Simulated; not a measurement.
# Sn4Co4B4, r2SCAN: a self-consistent calculation at fixed positions

Program: an electronic-structure code (development build), plane waves with its own PAW datasets. The cell is a known structure type with other elements put in, then strained and with its atoms displaced. It was generated, and needn't be a real material.

## Input

Lengths are in Å, energies in eV and positions fractional. Keys for the starting density, mixing and convergence are left out.

```yaml
crystal:
  lattice:
    - [6.368976, 0.014058, -0.034523]
    - [0.0089, 4.020359, -0.001384]
    - [-0.036195, -0.002292, 6.552663]
  atoms:
    - { symbol: Sn, position: [0.773087, 0.274307, 0.629728] }
    - { symbol: Sn, position: [0.766697, 0.732498, 0.121078] }
    - { symbol: Sn, position: [0.266855, 0.257879, 0.880754] }
    - { symbol: Sn, position: [0.234626, 0.747894, 0.35795] }
    - { symbol: Co, position: [0.134609, 0.218606, 0.551547] }
    - { symbol: Co, position: [0.374045, 0.750451, 0.059637] }
    - { symbol: Co, position: [0.638854, 0.24906, 0.950131] }
    - { symbol: Co, position: [0.839279, 0.752702, 0.434997] }
    - { symbol: B, position: [0.006507, 0.231988, 0.174089] }
    - { symbol: B, position: [0.482736, 0.742393, 0.701887] }
    - { symbol: B, position: [0.539988, 0.242342, 0.327915] }
    - { symbol: B, position: [0.993125, 0.748473, 0.806835] }
kpoints:
  mp_grid: { grid: [3, 5, 3], shift: [0.0, 0.0, 0.5] }
magnetization:
  spin_polarized: false
scf:
  occupations: { method: fermi_dirac, width: 0.0802 }
  lower_state_search: "off"
hamiltonian:
  pseudopotentials: { kind: paw }
  xc: r2scan
basis:
  ecutwfc: 500
```

## Result

- Free energy: -45289.5620 eV per cell, -3774.1302 eV per atom (its zero depends on the PAW datasets)
- Energy extrapolated to zero smearing: -45289.4750 eV per cell
- Valence electrons: 136
- k-points at the start of the run: 23
- Spin: not polarised

Electrons near each atom are the smooth valence density's integral over a sphere (radii in Å: Sn 1.40, Co 1.39, B 1.15). The spheres may overlap, only waves up to 11 Å⁻¹ are summed, and the values aren't ionic charges.

| Atom | Electrons |
|---|---|
| Sn 1 | 12.70 |
| Sn 2 | 12.84 |
| Sn 3 | 12.64 |
| Sn 4 | 12.67 |
| Co 5 | 17.03 |
| Co 6 | 17.22 |
| Co 7 | 17.10 |
| Co 8 | 17.21 |
| B 9 | 2.32 |
| B 10 | 2.22 |
| B 11 | 2.25 |
| B 12 | 2.26 |

Long-wave Fourier components of the smooth valence density, as its integral over the cell times exp(-iG·r), in electrons:

| h k l | d, Å | Re | Im |
|---|---|---|---|
| 0 0 1 | 6.552 | 2.12 | -2.59 |
| 1 0 0 | 6.369 | 0.61 | 2.69 |
| 1 0 -1 | 4.592 | -34.1 | -0.43 |
| 1 0 1 | 4.542 | -33.5 | -1.31 |
| 0 1 0 | 4.020 | 0.09 | 0.34 |
| 0 1 -1 | 3.428 | -41.6 | 0.40 |
| 0 1 1 | 3.426 | 36.4 | 0.27 |
| 1 1 0 | 3.406 | 0.65 | -4.49 |
| 1 -1 0 | 3.393 | 2.74 | -2.56 |
| 0 0 2 | 3.276 | 34.7 | 0.34 |
| 2 0 0 | 3.184 | -37.6 | 3.06 |
| 1 1 -1 | 3.030 | 10.4 | 3.56 |
| 1 -1 -1 | 3.019 | -15.1 | -0.27 |
| 1 1 1 | 3.014 | 13.8 | 5.18 |

This state isn't known to be the ground state.
